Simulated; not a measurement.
# O6B2V2, LDA +U: a self-consistent calculation at fixed positions

Program: an electronic-structure code (development build), plane waves with its own PAW datasets. The cell is a crystal's, with a point defect. It was generated, and needn't be a real material.

## Input

Lengths are in Å, energies in eV and positions fractional. Keys for the starting density, mixing and convergence are left out.

```yaml
crystal:
  lattice:
    - [2.213781, 3.950523, -0.03664]
    - [-2.358917, 4.034318, 0.011738]
    - [-2.361178, 1.357652, 4.784342]
  atoms:
    - { symbol: O, position: [0.957232, 0.482052, 0.758649], spin: 0.0 }
    - { symbol: O, position: [0.552145, 0.184724, 0.74414], spin: 0.0 }
    - { symbol: O, position: [0.27062, 0.782679, 0.764519], spin: 0.0 }
    - { symbol: O, position: [0.058387, 0.484683, 0.251734], spin: 0.0 }
    - { symbol: B, position: [0.447385, 0.806561, 0.25611], spin: 0.0 }
    - { symbol: O, position: [0.751053, 0.181611, 0.260113], spin: 0.0 }
    - { symbol: V, position: [0.992161, 0.006791, 0.999088], spin: 2.0 }
    - { symbol: V, position: [0.531105, 0.978654, 0.5072], spin: -2.0 }
    - { symbol: O, position: [0.255554, 0.499689, 0.749652], spin: 0.0 }
    - { symbol: B, position: [0.749237, 0.517502, 0.242059], spin: 0.0 }
kpoints:
  mp_grid: { grid: [5, 5, 4], shift: [0.0, 0.0, 0.0] }
magnetization:
  spin_polarized: true
scf:
  occupations: { method: fermi_dirac }
hamiltonian:
  pseudopotentials: { kind: paw }
  xc: lda
  hubbard:
    projectors: all-electron-ortho-atomic
    sites:
      - { species: V, l: d, u_eff: 6.11 }
      - { species: O, l: p, u_eff: 2.82 }
    double_counting: amf
basis:
  ecutwfc: 420
```

## Result

- Free energy: -9345.1387 eV per cell, -934.5139 eV per atom (its zero depends on the PAW datasets)
- Energy extrapolated to zero smearing: -9345.1093 eV per cell
- Valence electrons: 68
- k-points at the start of the run: 51
- Spin: collinear
- Total spin moment of the cell: about -0.1 μB

Electrons near each atom are the smooth valence density's integral over a sphere (radii in Å: O 0.95, B 1.15, V 1.40). The spheres may overlap, only waves up to 11 Å⁻¹ are summed, and the values aren't ionic charges. The spin moments are the program's own, from other spheres that don't overlap.

| Atom | Electrons | Spin moment, μB |
|---|---|---|
| O 1 | 5.85 | -0.02 |
| O 2 | 5.80 | -0.01 |
| O 3 | 5.78 | 0.01 |
| O 4 | 5.91 | 0.01 |
| B 5 | 3.41 | 0.00 |
| O 6 | 5.81 | -0.03 |
| V 7 | 12.92 | 0.02 |
| V 8 | 13.21 | -0.03 |
| O 9 | 6.07 | 0.01 |
| B 10 | 4.74 | 0.00 |

Long-wave Fourier components of the smooth valence density, as the integral over the cell of the density times exp(-iG·r), in electrons:

| h k l | d, Å | Re | Im |
|---|---|---|---|
| 0 0 1 | 4.763 | 0.16 | 6.14 |
| 0 1 1 | 3.894 | -3.08 | -3.06 |
| 1 1 0 | 3.850 | -0.65 | 6.34 |
| 1 0 0 | 3.746 | 2.25 | -0.04 |
| 0 1 0 | 3.487 | 8.21 | -2.32 |
| 1 1 1 | 3.474 | 12.2 | -1.14 |
| 1 0 -1 | 3.458 | 8.14 | 1.86 |
| 0 1 2 | 2.694 | 23.2 | 3.16 |
| 1 1 -1 | 2.671 | 19.7 | -0.84 |
| 1 0 1 | 2.608 | 23.4 | -5.25 |
| 0 0 2 | 2.382 | -9.25 | 0.69 |
| 1 2 1 | 2.337 | 7.71 | 1.06 |
| 1 0 -2 | 2.330 | -2.06 | 2.18 |
| 1 1 2 | 2.316 | 1.02 | -3.38 |

This state isn't known to be the ground state.
